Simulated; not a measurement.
# Cr2HgS4, r2SCAN: a self-consistent calculation at fixed positions

Program: an electronic-structure code (development build), plane waves with its own PAW datasets. The cell is a known structure type with other elements put in, at an estimated volume. It was generated, and needn't be a real material.

## Input

Lengths are in Å, energies in eV and positions fractional. Keys for the starting density, mixing and convergence are left out.

```yaml
crystal:
  lattice:
    - [0.0, 5.42241211, 0.0]
    - [5.42241211, 0.0, 0.0]
    - [2.71120655, 2.71120655, -5.06869094]
  atoms:
    - { symbol: Cr, position: [0.5, 0.5, 0.0] }
    - { symbol: Hg, position: [0.0, 0.0, 0.0] }
    - { symbol: Cr, position: [0.75, 0.25, 0.5] }
    - { symbol: S, position: [0.397, 0.417, 0.726] }
    - { symbol: S, position: [0.583, 0.123, 0.274] }
    - { symbol: S, position: [0.877, 0.857, 0.726] }
    - { symbol: S, position: [0.143, 0.603, 0.274] }
kpoints:
  mp_grid: { grid: [4, 4, 4], shift: [0.0, 0.0, 0.5] }
magnetization:
  spin_polarized: true
scf:
  occupations: { method: fermi_dirac }
hamiltonian:
  pseudopotentials: { kind: paw }
  xc: r2scan
basis:
  ecutwfc: 500
```

## Result

- Free energy: -24219.9211 eV per cell, -3459.9887 eV per atom (its zero depends on the PAW datasets)
- Energy extrapolated to zero smearing: -24219.8705 eV per cell
- Valence electrons: 72
- k-points at the start of the run: 12
- Spin: collinear
- Total spin moment of the cell: about 6.0 μB

Electrons near each atom are the smooth valence density's integral over a sphere (radii in Å: Cr 1.40, Hg 1.40, S 1.32). The spheres may overlap, only waves up to 11 Å⁻¹ are summed, and the values aren't ionic charges. The spin moments are the program's own, from other spheres that don't overlap.

| Atom | Electrons | Spin moment, μB |
|---|---|---|
| Cr 1 | 13.57 | 2.59 |
| Hg 2 | 18.68 | 0.02 |
| Cr 3 | 13.38 | 2.90 |
| S 4 | 5.44 | -0.11 |
| S 5 | 5.44 | -0.11 |
| S 6 | 5.44 | -0.11 |
| S 7 | 5.44 | -0.11 |

Long-wave Fourier components of the smooth valence density, as the integral over the cell of the density times exp(-iG·r), in electrons:

| h k l | d, Å | Re | Im |
|---|---|---|---|
| 0 0 1 | 5.069 | 13.9 | 0.00 |
| 0 1 0 | 4.781 | 3.25 | -10.7 |
| 0 1 1 | 4.781 | 3.25 | 10.7 |
| 1 0 0 | 4.781 | 3.25 | 10.7 |
| 1 0 1 | 4.781 | 3.25 | -10.7 |
| 1 1 1 | 3.834 | 14.8 | 0.00 |
| 1 -1 0 | 3.834 | 14.8 | 0.00 |
| 1 1 0 | 3.058 | 31.5 | 10.6 |
| 1 1 2 | 3.058 | 31.5 | -10.6 |
| 1 -1 1 | 3.058 | 31.5 | 10.6 |
| 1 -1 -1 | 3.058 | 31.5 | -10.6 |
| 0 1 2 | 2.868 | 4.02 | -9.32 |
| 0 1 -1 | 2.868 | 4.02 | 9.32 |
| 1 0 2 | 2.868 | 4.02 | 9.32 |

This state isn't known to be the ground state.
